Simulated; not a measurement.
# AgFeO2, PBE +U: a self-consistent calculation at fixed positions

Program: an electronic-structure code (development build), plane waves with its own PAW datasets. The cell is a crystal's, with a point defect. It was generated, and needn't be a real material.

## Input

Lengths are in Å, energies in eV and positions fractional. Keys for the starting density, mixing and convergence are left out.

```yaml
crystal:
  lattice:
    - [3.096329, 0.028721, 0.031537]
    - [-1.523291, 2.666624, 0.022366]
    - [-1.475571, 0.969081, 6.09319]
  atoms:
    - { symbol: Ag, position: [0.987726, 0.003955, 0.9943] }
    - { symbol: Fe, position: [0.097668, 0.854983, 0.349721] }
    - { symbol: O, position: [0.885301, 0.087576, 0.662816] }
    - { symbol: O, position: [0.488782, 0.528177, 0.492146] }
kpoints:
  mp_grid: { grid: [7, 7, 3], shift: [0.0, 0.5, 0.5] }
magnetization:
  spin_polarized: true
scf:
  occupations: { method: fermi_dirac }
hamiltonian:
  pseudopotentials: { kind: paw }
  xc: pbe
  hubbard:
    projectors: all-electron-ortho-atomic
    sites: [{ species: Fe, l: d, u_eff: 4.75 }]
basis:
  ecutwfc: 420
```

## Result

- Free energy: -13196.1153 eV per cell, -3299.0288 eV per atom (its zero depends on the PAW datasets)
- Energy extrapolated to zero smearing: -13196.0829 eV per cell
- Valence electrons: 47
- k-points at the start of the run: 74
- Spin: collinear
- Total spin moment of the cell: about 2.7 μB

Electrons near each atom are the smooth valence density's integral over a sphere (radii in Å: Ag 1.40, Fe 1.40, O 0.95). The spheres may overlap, only waves up to 11 Å⁻¹ are summed, and the values aren't ionic charges. The spin moments are the program's own, from other spheres that don't overlap.

| Atom | Electrons | Spin moment, μB |
|---|---|---|
| Ag 1 | 18.31 | 0.03 |
| Fe 2 | 15.97 | 3.15 |
| O 3 | 5.39 | -0.80 |
| O 4 | 5.61 | -0.10 |

Eigenvalues of the Hubbard occupation matrices (spin up; spin down):

- Fe 2 3d: 0.97 0.97 0.98 1.00 1.00; 0.06 0.06 0.18 0.18 0.85

Long-wave Fourier components of the smooth valence density, as its integral over the cell times exp(-iG·r), in electrons:

| h k l | d, Å | Re | Im |
|---|---|---|---|
| 0 0 1 | 6.093 | 0.06 | -6.58 |
| 0 0 2 | 3.047 | 11.5 | 8.08 |
| 1 0 0 | 2.685 | 19.1 | -2.87 |
| 0 1 0 | 2.641 | 17.2 | 6.66 |
| 1 -1 -1 | 2.631 | 18.2 | 3.57 |
| 0 1 1 | 2.592 | 18.1 | -6.39 |
| 1 0 -1 | 2.569 | 15.6 | 7.04 |
| 1 -1 0 | 2.556 | 16.4 | -4.57 |
| 1 0 1 | 2.359 | 1.16 | -0.54 |
| 1 -1 -2 | 2.296 | 0.82 | 2.80 |
| 0 1 -1 | 2.283 | 0.75 | -2.60 |
| 0 1 2 | 2.192 | -5.43 | 1.91 |
| 1 -1 1 | 2.154 | -4.57 | 4.34 |
| 1 0 -2 | 2.140 | -4.31 | -3.90 |

This state isn't known to be the ground state.
